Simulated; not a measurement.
# Li4Cl4O8, r2SCAN: a self-consistent calculation at fixed positions

Program: an electronic-structure code (development build), plane waves with its own PAW datasets. The cell matches entry 2014617 of the Crystallography Open Database, at 0.975 times its volume per atom.

## Input

Lengths are in Å, energies in eV and positions fractional. Keys for the starting density, mixing and convergence are left out.

```yaml
crystal:
  lattice:
    - [4.682422, 0.0, 0.0]
    - [0.0, 4.682422, 0.0]
    - [0.0, 0.0, 10.211037]
  atoms:
    - { symbol: Li, position: [0.25, 0.75, 0.25] }
    - { symbol: Li, position: [0.75, 0.25, 0.75] }
    - { symbol: Li, position: [0.75, 0.25, 0.25] }
    - { symbol: Li, position: [0.25, 0.75, 0.75] }
    - { symbol: Cl, position: [0.75, 0.75, 0.0696] }
    - { symbol: Cl, position: [0.75, 0.75, 0.5696] }
    - { symbol: Cl, position: [0.25, 0.25, 0.4304] }
    - { symbol: Cl, position: [0.25, 0.25, 0.9304] }
    - { symbol: O, position: [0.5565, 0.5565, 0.1575] }
    - { symbol: O, position: [0.9435, 0.5565, 0.6575] }
    - { symbol: O, position: [0.9435, 0.9435, 0.1575] }
    - { symbol: O, position: [0.5565, 0.9435, 0.6575] }
    - { symbol: O, position: [0.0565, 0.4435, 0.3425] }
    - { symbol: O, position: [0.4435, 0.4435, 0.8425] }
    - { symbol: O, position: [0.4435, 0.0565, 0.3425] }
    - { symbol: O, position: [0.0565, 0.0565, 0.8425] }
kpoints:
  mp_grid: { grid: [4, 4, 2], shift: [0.0, 0.0, 0.5] }
magnetization:
  spin_polarized: false
scf:
  occupations: { method: fermi_dirac }
  lower_state_search: "off"
hamiltonian:
  pseudopotentials: { kind: paw }
  xc: r2scan
basis:
  ecutwfc: 500
```

## Result

- Free energy: -9695.1258 eV per cell, -605.9454 eV per atom (its zero depends on the PAW datasets)
- Energy extrapolated to zero smearing: -9695.1258 eV per cell
- Valence electrons: 88
- k-points at the start of the run: 6
- Spin: not polarised

Electrons near each atom are the smooth valence density's integral over a sphere (radii in Å: Li 1.40, Cl 1.28, O 0.95). The spheres may overlap, only waves up to 11 Å⁻¹ are summed, and the values aren't ionic charges.

| Atom | Electrons |
|---|---|
| Li 1 | 3.70 |
| Li 2 | 3.70 |
| Li 3 | 3.70 |
| Li 4 | 3.70 |
| Cl 5 | 7.41 |
| Cl 6 | 7.41 |
| Cl 7 | 7.41 |
| Cl 8 | 7.41 |
| O 9 | 5.83 |
| O 10 | 5.83 |
| O 11 | 5.83 |
| O 12 | 5.83 |
| O 13 | 5.83 |
| O 14 | 5.83 |
| O 15 | 5.83 |
| O 16 | 5.83 |

Long-wave Fourier components of the smooth valence density, as its integral over the cell times exp(-iG·r), in electrons:

| h k l | d, Å | Re | Im |
|---|---|---|---|
| 0 0 2 | 5.106 | -13.3 | 0.00 |
| 0 1 2 | 3.451 | 23.9 | 0.00 |
| 0 1 -2 | 3.451 | -23.9 | 0.00 |
| 1 0 2 | 3.451 | 23.9 | 0.00 |
| 1 0 -2 | 3.451 | -23.9 | 0.00 |
| 1 1 0 | 3.311 | -11.2 | 0.00 |
| 1 -1 0 | 3.311 | 11.2 | 0.00 |
| 1 1 1 | 3.150 | 17.4 | 0.00 |
| 1 1 -1 | 3.150 | 17.4 | 0.00 |
| 1 -1 1 | 3.150 | 17.4 | 0.00 |
| 1 -1 -1 | 3.150 | 17.4 | 0.00 |
| 1 1 2 | 2.778 | -13.3 | 0.00 |
| 1 1 -2 | 2.778 | -13.3 | 0.00 |
| 1 -1 2 | 2.778 | 13.3 | 0.00 |

This state isn't known to be the ground state.
